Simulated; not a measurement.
# Ni2Te4, a composed functional: a self-consistent calculation at fixed positions

Program: an electronic-structure code (development build), plane waves with its own PAW datasets. The cell is a known structure type with other elements put in, at an estimated volume. It was generated, and needn't be a real material.

## Input

Lengths are in Å, energies in eV and positions fractional. Keys for the starting density, mixing and convergence are left out.

```yaml
crystal:
  lattice:
    - [3.848588, 0.0, 0.0]
    - [0.0, 5.339429, 0.0]
    - [0.0, 0.0, 6.25933]
  atoms:
    - { symbol: Ni, position: [0.0, 0.0, 0.0] }
    - { symbol: Ni, position: [0.5, 0.5, 0.5] }
    - { symbol: Te, position: [0.0, 0.22, 0.36] }
    - { symbol: Te, position: [0.5, 0.28, 0.86] }
    - { symbol: Te, position: [0.0, 0.78, 0.64] }
    - { symbol: Te, position: [0.5, 0.72, 0.14] }
kpoints:
  mp_grid: { grid: [5, 4, 3], shift: [0.0, 0.5, 0.0] }
magnetization:
  spin_polarized: false
scf:
  occupations: { method: fermi_dirac }
  lower_state_search: "off"
hamiltonian:
  pseudopotentials: { kind: paw }
  xc: { exchange: r2scan, correlation: pbesol }
basis:
  ecutwfc: 500
```

## Result

- Free energy: -39717.4977 eV per cell, -6619.5830 eV per atom (its zero depends on the PAW datasets)
- Energy extrapolated to zero smearing: -39717.4220 eV per cell
- Valence electrons: 100
- k-points at the start of the run: 12
- Spin: not polarised

Electrons near each atom are the smooth valence density's integral over a sphere (radii in Å: Ni 1.38, Te 1.40). The spheres may overlap, only waves up to 11 Å⁻¹ are summed, and the values aren't ionic charges.

| Atom | Electrons |
|---|---|
| Ni 1 | 17.87 |
| Ni 2 | 17.87 |
| Te 3 | 14.18 |
| Te 4 | 14.18 |
| Te 5 | 14.18 |
| Te 6 | 14.18 |

Long-wave Fourier components of the smooth valence density, as the integral over the cell of the density times exp(-iG·r), in electrons:

| h k l | d, Å | Re | Im |
|---|---|---|---|
| 0 1 1 | 4.062 | 25.1 | 0.00 |
| 0 1 -1 | 4.062 | 25.1 | 0.00 |
| 1 0 1 | 3.279 | 2.81 | 0.00 |
| 1 0 -1 | 3.279 | 2.81 | 0.00 |
| 0 0 2 | 3.130 | 20.6 | 0.00 |
| 1 1 0 | 3.122 | 35.1 | 0.00 |
| 1 -1 0 | 3.122 | 35.1 | 0.00 |
| 1 1 1 | 2.794 | -26.5 | 0.00 |
| 1 1 -1 | 2.794 | 26.5 | 0.00 |
| 1 -1 1 | 2.794 | 26.5 | 0.00 |
| 1 -1 -1 | 2.794 | -26.5 | 0.00 |
| 0 1 2 | 2.700 | 32.9 | 0.00 |
| 0 1 -2 | 2.700 | -32.9 | 0.00 |
| 0 2 0 | 2.670 | -5.74 | 0.00 |

This state isn't known to be the ground state. Spin polarisation was switched off, and a magnetic state may lie much lower.
